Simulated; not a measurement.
# F6CdPt, PBE: a self-consistent calculation at fixed positions

Program: an electronic-structure code (development build), plane waves with its own PAW datasets. The cell is strained, with displaced atoms. It was generated, and needn't be a real material.

## Input

Lengths are in Å, energies in eV and positions fractional. Keys for the starting density, mixing and convergence are left out.

```yaml
crystal:
  lattice:
    - [5.243169, -0.010827, 0.017927]
    - [-2.630961, 4.489138, -0.026413]
    - [-2.607637, 1.480798, 4.913988]
  atoms:
    - { symbol: F, position: [0.275838, 0.101078, 0.774121] }
    - { symbol: F, position: [0.924409, 0.363315, 0.7914] }
    - { symbol: F, position: [0.617892, 0.786675, 0.755872] }
    - { symbol: F, position: [0.746695, 0.935974, 0.204385] }
    - { symbol: F, position: [0.069203, 0.597521, 0.238781] }
    - { symbol: F, position: [0.367422, 0.272952, 0.186999] }
    - { symbol: Cd, position: [0.494265, 0.485668, 0.501928] }
    - { symbol: Pt, position: [0.998471, 0.993074, 0.007087] }
kpoints:
  mp_grid: { grid: [4, 4, 4], shift: [0.0, 0.0, 0.5] }
magnetization:
  spin_polarized: false
scf:
  occupations: { method: fermi_dirac }
  lower_state_search: "off"
hamiltonian:
  pseudopotentials: { kind: paw }
  xc: pbe
basis:
  ecutwfc: 420
```

## Result

- Free energy: -25623.9733 eV per cell, -3202.9967 eV per atom (its zero depends on the PAW datasets)
- Energy extrapolated to zero smearing: -25623.9732 eV per cell
- Valence electrons: 80
- k-points at the start of the run: 32
- Spin: not polarised

Electrons near each atom are the smooth valence density's integral over a sphere (radii in Å: F 0.96, Cd 1.40, Pt 1.40). The spheres may overlap, only waves up to 11 Å⁻¹ are summed, and the values aren't ionic charges.

| Atom | Electrons |
|---|---|
| F 1 | 6.68 |
| F 2 | 6.72 |
| F 3 | 6.70 |
| F 4 | 6.68 |
| F 5 | 6.68 |
| F 6 | 6.73 |
| Cd 7 | 18.60 |
| Pt 8 | 17.42 |

Long-wave Fourier components of the smooth valence density, as the integral over the cell of the density times exp(-iG·r), in electrons:

| h k l | d, Å | Re | Im |
|---|---|---|---|
| 0 0 1 | 4.929 | 5.20 | 0.07 |
| 1 0 0 | 4.323 | -1.26 | -0.58 |
| 1 -1 -1 | 4.323 | -0.27 | 1.56 |
| 0 1 0 | 4.300 | -0.40 | -3.34 |
| 1 -1 0 | 3.882 | 29.3 | 2.06 |
| 1 0 -1 | 3.852 | 29.4 | 3.04 |
| 0 1 1 | 3.821 | 30.7 | 1.10 |
| 1 0 1 | 2.864 | 21.5 | -1.89 |
| 0 1 -1 | 2.863 | 21.5 | -2.76 |
| 1 -1 -2 | 2.851 | 22.3 | 2.23 |
| 2 -1 -1 | 2.622 | 10.4 | 0.32 |
| 1 -2 -1 | 2.601 | 5.42 | -2.40 |
| 1 1 0 | 2.592 | 4.71 | 3.61 |
| 1 -1 1 | 2.488 | -2.84 | -0.25 |

This state isn't known to be the ground state.
